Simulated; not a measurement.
# Bi4Nd2Au2, BLYP: a self-consistent calculation at fixed positions

Program: an electronic-structure code (development build), plane waves with its own PAW datasets. The cell matches entry 1561800 of the Crystallography Open Database, at 0.981 times its volume per atom.

## Input

Lengths are in Å, energies in eV and positions fractional. Keys for the starting density, mixing and convergence are left out.

```yaml
crystal:
  lattice:
    - [4.57314258, 0.0, 0.0]
    - [0.0, 4.57314258, 0.0]
    - [0.0, 0.0, 9.7971779]
  atoms:
    - { symbol: Bi, position: [0.25, 0.25, 0.8174] }
    - { symbol: Bi, position: [0.75, 0.75, 0.1826] }
    - { symbol: Nd, position: [0.75, 0.75, 0.7617] }
    - { symbol: Nd, position: [0.25, 0.25, 0.2383] }
    - { symbol: Bi, position: [0.75, 0.25, 0.5] }
    - { symbol: Bi, position: [0.25, 0.75, 0.5] }
    - { symbol: Au, position: [0.75, 0.25, 0.0] }
    - { symbol: Au, position: [0.25, 0.75, 0.0] }
kpoints:
  mp_grid: { grid: [4, 4, 2], shift: [0.0, 0.0, 0.0] }
magnetization:
  spin_polarized: false
scf:
  occupations: { method: fermi_dirac, width: 0.0582 }
  lower_state_search: "off"
hamiltonian:
  pseudopotentials: { kind: paw }
  xc: blyp
basis:
  ecutwfc: 420
```

## Result

- Free energy: -90755.2392 eV per cell, -11344.4049 eV per atom (its zero depends on the PAW datasets)
- Energy extrapolated to zero smearing: -90755.0583 eV per cell
- Valence electrons: 126
- k-points at the start of the run: 12
- Spin: not polarised

Electrons near each atom are the smooth valence density's integral over a sphere (radii in Å: Bi 1.40, Nd 1.40, Au 1.40). The spheres may overlap, only waves up to 11 Å⁻¹ are summed, and the values aren't ionic charges.

| Atom | Electrons |
|---|---|
| Bi 1 | 13.01 |
| Bi 2 | 13.01 |
| Nd 3 | 11.58 |
| Nd 4 | 11.58 |
| Bi 5 | 12.94 |
| Bi 6 | 12.94 |
| Au 7 | 17.95 |
| Au 8 | 17.95 |

Long-wave Fourier components of the smooth valence density, as its integral over the cell times exp(-iG·r), in electrons:

| h k l | d, Å | Re | Im |
|---|---|---|---|
| 0 0 1 | 9.797 | 21.6 | 0.00 |
| 0 0 2 | 4.899 | 19.1 | 0.00 |
| 0 1 1 | 4.144 | 1.01 | 0.00 |
| 0 1 -1 | 4.144 | -1.01 | 0.00 |
| 1 0 1 | 4.144 | 1.01 | 0.00 |
| 1 0 -1 | 4.144 | -1.01 | 0.00 |
| 0 1 2 | 3.343 | 11.0 | 0.00 |
| 0 1 -2 | 3.343 | -11.0 | 0.00 |
| 1 0 2 | 3.343 | 11.0 | 0.00 |
| 1 0 -2 | 3.343 | -11.0 | 0.00 |
| 0 0 3 | 3.266 | -11.7 | 0.00 |
| 1 1 0 | 3.234 | 10.8 | 0.00 |
| 1 -1 0 | 3.234 | -10.8 | 0.00 |
| 1 1 1 | 3.071 | 0.09 | 0.00 |

This state isn't known to be the ground state.
